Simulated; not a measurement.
# Co2F4, PBE +U: a self-consistent calculation at fixed positions

Program: an electronic-structure code (development build), plane waves with its own PAW datasets. The cell is strained, with displaced atoms. It was generated, and needn't be a real material.

## Input

Lengths are in Å, energies in eV and positions fractional. Keys for the starting density, mixing and convergence are left out.

```yaml
crystal:
  lattice:
    - [4.789356, -0.083069, -0.069607]
    - [-0.083069, 4.80251, 0.015821]
    - [-0.047171, 0.010721, 3.285194]
  atoms:
    - { symbol: Co, position: [0.982645, 0.988327, 0.984889] }
    - { symbol: Co, position: [0.481622, 0.475292, 0.496332] }
    - { symbol: F, position: [0.322632, 0.302856, 0.962097] }
    - { symbol: F, position: [0.227315, 0.758331, 0.495804] }
    - { symbol: F, position: [0.684616, 0.676493, 0.972861] }
    - { symbol: F, position: [0.768867, 0.162538, 0.507322] }
kpoints:
  mp_grid: { grid: [4, 4, 6], shift: [0.5, 0.0, 0.0] }
magnetization:
  spin_polarized: true
scf:
  occupations: { method: fermi_dirac, width: 0.0499 }
hamiltonian:
  pseudopotentials: { kind: paw }
  xc: pbe
  hubbard:
    projectors: all-electron-ortho-atomic
    sites:
      - { species: Co, l: d, u_eff: 1.05 }
      - { species: F, l: p, u_eff: 0.0 }
    v: [{ species: [Co, F], l: [d, p], v: 0.37, r_cut: 2.228 }]
basis:
  ecutwfc: 420
```

## Result

- Free energy: -13484.1917 eV per cell, -2247.3653 eV per atom (its zero depends on the PAW datasets)
- Energy extrapolated to zero smearing: -13484.1916 eV per cell
- Valence electrons: 62
- k-points at the start of the run: 48
- Spin: collinear
- Total spin moment of the cell: about 0.0 μB

Electrons near each atom are the smooth valence density's integral over a sphere (radii in Å: Co 1.39, F 0.96). The spheres may overlap, only waves up to 11 Å⁻¹ are summed, and the values aren't ionic charges. The spin moments are the program's own, from other spheres that don't overlap.

| Atom | Electrons | Spin moment, μB |
|---|---|---|
| Co 1 | 15.98 | 2.53 |
| Co 2 | 16.75 | -2.42 |
| F 3 | 6.74 | -0.05 |
| F 4 | 6.71 | -0.02 |
| F 5 | 6.72 | -0.01 |
| F 6 | 6.70 | 0.05 |

Long-wave Fourier components of the smooth valence density, as the integral over the cell of the density times exp(-iG·r), in electrons:

| h k l | d, Å | Re | Im |
|---|---|---|---|
| 0 1 0 | 4.800 | -1.16 | -0.53 |
| 1 0 0 | 4.786 | -3.77 | 0.05 |
| 1 -1 0 | 3.449 | 27.6 | 1.43 |
| 1 1 0 | 3.332 | 28.4 | 8.43 |
| 0 0 1 | 3.284 | -0.33 | 3.37 |
| 1 0 -1 | 2.745 | 18.1 | 2.31 |
| 0 1 1 | 2.718 | 17.1 | 2.45 |
| 0 1 -1 | 2.703 | 15.9 | 1.02 |
| 1 0 1 | 2.672 | 17.4 | 3.27 |
| 1 -1 -1 | 2.409 | 17.5 | -4.67 |
| 0 2 0 | 2.400 | 7.97 | 0.40 |
| 2 0 0 | 2.393 | 6.21 | 4.98 |
| 1 1 -1 | 2.358 | -14.5 | -3.16 |
| 1 -1 1 | 2.349 | 17.2 | 0.64 |

This state isn't known to be the ground state.
